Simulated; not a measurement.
# Ca2Sn2Si2O10, a composed functional: a self-consistent calculation at fixed positions

Program: an electronic-structure code (development build), plane waves with its own PAW datasets. The cell is strained, with displaced atoms. It was generated, and needn't be a real material.

## Input

Lengths are in Å, energies in eV and positions fractional. Keys for the starting density, mixing and convergence are left out.

```yaml
crystal:
  lattice:
    - [-7.289085, 0.058432, -0.064146]
    - [-1.282686, -4.69983, 3.271826]
    - [-1.355193, 4.575441, 3.060044]
  atoms:
    - { symbol: Ca, position: [0.763401, 0.828381, 0.14466] }
    - { symbol: Ca, position: [0.259549, 0.152355, 0.856576] }
    - { symbol: Sn, position: [0.501612, 0.474585, 0.529106] }
    - { symbol: Sn, position: [0.012923, 0.493298, 0.484385] }
    - { symbol: Si, position: [0.218592, 0.890761, 0.230195] }
    - { symbol: Si, position: [0.729803, 0.172587, 0.819483] }
    - { symbol: O, position: [0.264084, 0.434871, 0.58985] }
    - { symbol: O, position: [0.760234, 0.534813, 0.423365] }
    - { symbol: O, position: [0.093264, 0.162642, 0.243766] }
    - { symbol: O, position: [0.447069, 0.754309, 0.89319] }
    - { symbol: O, position: [0.929415, 0.896573, 0.736571] }
    - { symbol: O, position: [0.593557, 0.232022, 0.081749] }
    - { symbol: O, position: [0.629918, 0.177436, 0.609562] }
    - { symbol: O, position: [0.847657, 0.435747, 0.848017] }
    - { symbol: O, position: [0.393919, 0.803019, 0.347354] }
    - { symbol: O, position: [0.120552, 0.619488, 0.17764] }
kpoints:
  mp_grid: { grid: [3, 4, 4], shift: [0.5, 0.5, 0.5] }
magnetization:
  spin_polarized: false
scf:
  occupations: { method: fermi_dirac }
  lower_state_search: "off"
hamiltonian:
  pseudopotentials: { kind: paw }
  xc: { exchange: r2scan, correlation: pbe }
basis:
  ecutwfc: 500
```

## Result

- Free energy: -22695.6637 eV per cell, -1418.4790 eV per atom (its zero depends on the PAW datasets)
- Energy extrapolated to zero smearing: -22695.6637 eV per cell
- Valence electrons: 116
- k-points at the start of the run: 24
- Spin: not polarised

Electrons near each atom are the smooth valence density's integral over a sphere (radii in Å: Ca 1.40, Sn 1.40, Si 1.40, O 0.95). The spheres may overlap, only waves up to 11 Å⁻¹ are summed, and the values aren't ionic charges.

| Atom | Electrons |
|---|---|
| Ca 1 | 8.35 |
| Ca 2 | 8.37 |
| Sn 3 | 12.91 |
| Sn 4 | 12.72 |
| Si 5 | 5.41 |
| Si 6 | 7.11 |
| O 7 | 5.92 |
| O 8 | 5.83 |
| O 9 | 5.98 |
| O 10 | 5.67 |
| O 11 | 5.74 |
| O 12 | 5.97 |
| O 13 | 5.99 |
| O 14 | 5.71 |
| O 15 | 5.79 |
| O 16 | 5.73 |

Long-wave Fourier components of the smooth valence density, as its integral over the cell times exp(-iG·r), in electrons:

| h k l | d, Å | Re | Im |
|---|---|---|---|
| 1 0 0 | 6.751 | -1.12 | 1.33 |
| 0 1 0 | 5.353 | -18.6 | -2.63 |
| 0 0 1 | 5.130 | -13.4 | 0.47 |
| 1 1 0 | 4.983 | -3.97 | 1.00 |
| 1 0 1 | 4.920 | -1.35 | -3.43 |
| 0 1 -1 | 4.634 | 14.7 | 3.08 |
| 1 -1 1 | 3.879 | 3.40 | 3.44 |
| 1 1 -1 | 3.764 | 0.58 | -7.07 |
| 1 -1 0 | 3.691 | -2.13 | -2.64 |
| 1 0 -1 | 3.568 | 2.05 | 5.91 |
| 1 1 1 | 3.411 | -6.81 | 0.65 |
| 2 0 0 | 3.375 | 3.35 | -1.53 |
| 2 0 1 | 3.361 | -27.1 | 1.06 |
| 2 1 0 | 3.342 | -27.8 | 3.05 |

This state isn't known to be the ground state.
